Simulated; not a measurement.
# SnI3Yb, PBEsol: a self-consistent calculation at fixed positions

Program: an electronic-structure code (development build), plane waves with its own PAW datasets. The cell is a known structure type with other elements put in, then strained and with its atoms displaced. It was generated, and needn't be a real material.

## Input

Lengths are in Å, energies in eV and positions fractional. Keys for the starting density, mixing and convergence are left out.

```yaml
crystal:
  lattice:
    - [6.11347, 0.053565, -0.094497]
    - [0.053565, 6.402174, 0.093027]
    - [-0.094497, 0.093027, 6.271659]
  atoms:
    - { symbol: Sn, position: [0.530933, 0.505728, 0.49984] }
    - { symbol: I, position: [0.039867, 0.438415, 0.521214] }
    - { symbol: I, position: [0.517361, 0.012157, 0.534084] }
    - { symbol: I, position: [0.458272, 0.522432, 0.011448] }
    - { symbol: Yb, position: [0.987209, 0.926376, 0.930042] }
kpoints:
  mp_grid: { grid: [3, 3, 3], shift: [0.0, 0.0, 0.0] }
magnetization:
  spin_polarized: false
scf:
  occupations: { method: fermi_dirac }
  lower_state_search: "off"
hamiltonian:
  pseudopotentials: { kind: paw }
  xc: pbesol
basis:
  ecutwfc: 420
```

## Result

- Free energy: -41924.9298 eV per cell, -8384.9860 eV per atom (its zero depends on the PAW datasets)
- Energy extrapolated to zero smearing: -41924.8653 eV per cell
- Valence electrons: 89
- k-points at the start of the run: 14
- Spin: not polarised

Electrons near each atom are the smooth valence density's integral over a sphere (radii in Å: Sn 1.40, I 1.40, Yb 1.40). The spheres may overlap, only waves up to 11 Å⁻¹ are summed, and the values aren't ionic charges.

| Atom | Electrons |
|---|---|
| Sn 1 | 11.99 |
| I 2 | 15.06 |
| I 3 | 15.04 |
| I 4 | 15.05 |
| Yb 5 | 21.87 |

Long-wave Fourier components of the smooth valence density, as its integral over the cell times exp(-iG·r), in electrons:

| h k l | d, Å | Re | Im |
|---|---|---|---|
| 0 1 0 | 6.399 | -6.56 | 5.30 |
| 0 0 1 | 6.267 | -7.05 | 13.1 |
| 1 0 0 | 6.111 | -5.09 | -1.89 |
| 0 1 1 | 4.546 | 9.81 | 25.0 |
| 1 1 0 | 4.459 | 13.9 | 9.93 |
| 1 0 -1 | 4.444 | 16.1 | -10.3 |
| 0 1 -1 | 4.412 | 15.2 | 5.65 |
| 1 -1 0 | 4.381 | 16.7 | 4.44 |
| 1 0 1 | 4.309 | 14.3 | 5.90 |
| 1 -1 -1 | 3.664 | 35.4 | -10.0 |
| 1 1 -1 | 3.636 | 43.4 | 9.69 |
| 1 1 1 | 3.630 | 35.1 | 13.2 |
| 1 -1 1 | 3.521 | 38.9 | -4.59 |
| 0 2 0 | 3.200 | 47.2 | 15.9 |

This state isn't known to be the ground state.
